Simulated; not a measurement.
# Sm2In4Ru2, PBE: a self-consistent calculation at fixed positions

Program: an electronic-structure code (development build), plane waves with its own PAW datasets. The cell is a known structure type with other elements put in, then strained and with its atoms displaced. It was generated, and needn't be a real material.

## Input

Lengths are in Å, energies in eV and positions fractional. Keys for the starting density, mixing and convergence are left out.

```yaml
crystal:
  lattice:
    - [4.42121, -0.048373, -0.021813]
    - [2.266327, -5.083599, -0.03178]
    - [0.039249, -0.032606, -7.947917]
  atoms:
    - { symbol: Sm, position: [0.036886, 0.897504, 0.772308] }
    - { symbol: Sm, position: [0.930716, 0.141745, 0.272082] }
    - { symbol: In, position: [0.29297, 0.291104, 0.962773] }
    - { symbol: In, position: [0.635703, 0.701575, 0.463779] }
    - { symbol: In, position: [0.650475, 0.717638, 0.03526] }
    - { symbol: In, position: [0.344771, 0.253363, 0.537583] }
    - { symbol: Ru, position: [0.782108, 0.410006, 0.725518] }
    - { symbol: Ru, position: [0.214833, 0.579549, 0.245517] }
kpoints:
  mp_grid: { grid: [5, 4, 3], shift: [0.0, 0.5, 0.5] }
magnetization:
  spin_polarized: false
scf:
  occupations: { method: fermi_dirac }
  lower_state_search: "off"
hamiltonian:
  pseudopotentials: { kind: paw }
  xc: pbe
basis:
  ecutwfc: 420
```

## Result

- Free energy: -50630.7926 eV per cell, -6328.8491 eV per atom (its zero depends on the PAW datasets)
- Energy extrapolated to zero smearing: -50629.9924 eV per cell
- Valence electrons: 116
- k-points at the start of the run: 30
- Spin: not polarised

Electrons near each atom are the smooth valence density's integral over a sphere (radii in Å: Sm 1.40, In 1.40, Ru 1.40). The spheres may overlap, only waves up to 11 Å⁻¹ are summed, and the values aren't ionic charges.

| Atom | Electrons |
|---|---|
| Sm 1 | 13.81 |
| Sm 2 | 13.76 |
| In 3 | 11.60 |
| In 4 | 11.65 |
| In 5 | 11.58 |
| In 6 | 11.65 |
| Ru 7 | 15.22 |
| Ru 8 | 15.11 |

Long-wave Fourier components of the smooth valence density, as its integral over the cell times exp(-iG·r), in electrons:

| h k l | d, Å | Re | Im |
|---|---|---|---|
| 0 0 1 | 7.947 | -1.82 | 0.06 |
| 0 1 0 | 5.058 | -13.4 | -3.33 |
| 0 1 1 | 4.283 | 5.90 | 6.94 |
| 0 1 -1 | 4.252 | -5.30 | 1.04 |
| 1 1 0 | 4.083 | 0.55 | -4.94 |
| 1 0 0 | 4.018 | 6.26 | 0.01 |
| 0 0 2 | 3.974 | -11.0 | 1.80 |
| 1 1 1 | 3.650 | 5.26 | 3.46 |
| 1 1 -1 | 3.614 | -9.69 | 3.53 |
| 1 0 1 | 3.594 | -5.69 | -2.40 |
| 1 0 -1 | 3.578 | 11.5 | -4.77 |
| 0 1 2 | 3.137 | -1.99 | 7.30 |
| 0 1 -2 | 3.113 | 0.21 | -3.65 |
| 1 1 2 | 2.865 | -40.1 | -0.41 |

This state isn't known to be the ground state.
